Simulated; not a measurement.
# SmO4, PBE: a self-consistent calculation at fixed positions

Program: an electronic-structure code (development build), plane waves with its own PAW datasets. The system is an isolated atom, molecule or cluster in a periodic box.

## Input

Lengths are in Å, energies in eV and positions fractional. Keys for the starting density, mixing and convergence are left out.

```yaml
crystal:
  lattice:
    - [11.942223, 0.0, 0.0]
    - [0.0, 11.942223, 0.0]
    - [0.0, 0.0, 11.942223]
  atoms:
    - { symbol: Sm, position: [0.5, 0.5, 0.5], spin: 5 }
    - { symbol: O, position: [0.616561864, 0.616561864, 0.616561864] }
    - { symbol: O, position: [0.616561864, 0.383438136, 0.383438136] }
    - { symbol: O, position: [0.383438136, 0.616561864, 0.383438136] }
    - { symbol: O, position: [0.383438136, 0.383438136, 0.616561864] }
kpoints:
  mp_grid: { grid: [1, 1, 1], shift: [0.0, 0.0, 0.0] }
magnetization:
  spin_polarized: true
scf:
  occupations: { method: gaussian, width: 0.0308 }
hamiltonian:
  pseudopotentials: { kind: paw }
  xc: pbe
basis:
  ecutwfc: 420
```

## Result

- Free energy: -10502.0713 eV per cell, -2100.4143 eV per atom (its zero depends on the PAW datasets)
- Energy extrapolated to zero smearing: -10502.0701 eV per cell
- Valence electrons: 40
- k-points at the start of the run: 1 (the crystal's symmetry wasn't imposed)
- Spin: collinear
- Total spin moment of the cell: about 0.0 μB

Electrons near each atom are the smooth valence density's integral over a sphere (radii in Å: Sm 1.40, O 0.95). The spheres may overlap, only waves up to 11 Å⁻¹ are summed, and the values aren't ionic charges. The spin moments are the program's own, from other spheres that don't overlap.

| Atom | Electrons | Spin moment, μB |
|---|---|---|
| Sm 1 | 13.59 | 5.13 |
| O 2 | 5.23 | -1.21 |
| O 3 | 5.23 | -1.23 |
| O 4 | 5.23 | -1.21 |
| O 5 | 5.23 | -1.22 |

Long-wave Fourier components of the smooth valence density, as its integral over the cell times exp(-iG·r), in electrons:

| h k l | d, Å | Re | Im |
|---|---|---|---|
| 0 0 1 | 11.942 | -32.5 | 0.00 |
| 0 1 0 | 11.942 | -32.5 | 0.01 |
| 1 0 0 | 11.942 | -32.5 | 0.00 |
| 0 1 1 | 8.444 | 27.0 | 0.02 |
| 0 1 -1 | 8.444 | 27.0 | 0.01 |
| 1 0 1 | 8.444 | 27.0 | 0.00 |
| 1 0 -1 | 8.444 | 26.9 | -0.01 |
| 1 1 0 | 8.444 | 27.0 | 0.01 |
| 1 -1 0 | 8.444 | 27.0 | -0.02 |
| 1 1 1 | 6.895 | -22.9 | -7.09 |
| 1 1 -1 | 6.895 | -22.8 | 7.01 |
| 1 -1 1 | 6.895 | -22.9 | 7.09 |
| 1 -1 -1 | 6.895 | -22.8 | -6.99 |
| 0 0 2 | 5.971 | 15.2 | -0.01 |

This state isn't known to be the ground state.
